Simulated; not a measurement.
# Cd8Na3W, r2SCAN: a self-consistent calculation at fixed positions

Program: an electronic-structure code (development build), plane waves with its own PAW datasets. The cell is a crystal's, with a point defect. It was generated, and needn't be a real material.

## Input

Lengths are in Å, energies in eV and positions fractional. Keys for the starting density, mixing and convergence are left out.

```yaml
crystal:
  lattice:
    - [-4.120989, -0.009926, 4.106603]
    - [4.113927, -0.006197, 4.099541]
    - [0.003729, 8.21622, -0.016123]
  atoms:
    - { symbol: Cd, position: [0.005911, 0.251871, 0.61378] }
    - { symbol: Cd, position: [0.498363, 0.749004, 0.116172] }
    - { symbol: Cd, position: [0.241729, 0.488489, 0.873736] }
    - { symbol: Cd, position: [0.754458, 0.012085, 0.374872] }
    - { symbol: Cd, position: [0.247515, 0.010217, 0.371507] }
    - { symbol: Cd, position: [0.742711, 0.499047, 0.88126] }
    - { symbol: Cd, position: [0.016131, 0.750718, 0.628032] }
    - { symbol: Cd, position: [0.506541, 0.252319, 0.130573] }
    - { symbol: Na, position: [0.009307, 0.992482, 0.995629] }
    - { symbol: W, position: [0.492461, 0.49313, 0.501108] }
    - { symbol: Na, position: [0.009665, 0.503438, 0.245432] }
    - { symbol: Na, position: [0.514662, 0.000339, 0.752744] }
kpoints:
  mp_grid: { grid: [3, 3, 3], shift: [0.0, 0.5, 0.5] }
magnetization:
  spin_polarized: false
scf:
  occupations: { method: fermi_dirac }
  lower_state_search: "off"
hamiltonian:
  pseudopotentials: { kind: paw }
  xc: r2scan
basis:
  ecutwfc: 500
```

## Result

- Free energy: -81004.7898 eV per cell, -6750.3991 eV per atom (its zero depends on the PAW datasets)
- Energy extrapolated to zero smearing: -81004.6608 eV per cell
- Valence electrons: 201
- k-points at the start of the run: 14
- Spin: not polarised

Electrons near each atom are the smooth valence density's integral over a sphere (radii in Å: Cd 1.40, Na 1.40, W 1.40). The spheres may overlap, only waves up to 11 Å⁻¹ are summed, and the values aren't ionic charges.

| Atom | Electrons |
|---|---|
| Cd 1 | 18.79 |
| Cd 2 | 18.78 |
| Cd 3 | 18.80 |
| Cd 4 | 18.78 |
| Cd 5 | 18.79 |
| Cd 6 | 18.79 |
| Cd 7 | 18.76 |
| Cd 8 | 18.80 |
| Na 9 | 8.26 |
| W 10 | 11.83 |
| Na 11 | 8.26 |
| Na 12 | 8.25 |

Long-wave Fourier components of the smooth valence density, as its integral over the cell times exp(-iG·r), in electrons:

| h k l | d, Å | Re | Im |
|---|---|---|---|
| 0 0 1 | 8.216 | -3.61 | -0.82 |
| 1 0 0 | 5.818 | -2.78 | -2.68 |
| 0 1 0 | 5.808 | -4.14 | -3.84 |
| 1 0 -1 | 4.756 | -31.5 | -28.5 |
| 0 1 -1 | 4.747 | -26.8 | 35.3 |
| 1 0 1 | 4.740 | -29.1 | 33.2 |
| 0 1 1 | 4.738 | -32.2 | -27.9 |
| 1 -1 0 | 4.117 | 2.08 | 0.34 |
| 0 0 2 | 4.108 | 4.81 | 0.38 |
| 1 1 0 | 4.103 | 4.03 | 1.86 |
| 1 -1 -1 | 3.682 | -0.28 | -1.61 |
| 1 -1 1 | 3.680 | -2.48 | -1.46 |
| 1 1 -1 | 3.676 | -2.40 | -0.38 |
| 1 1 1 | 3.665 | -3.94 | -2.86 |

This state isn't known to be the ground state.
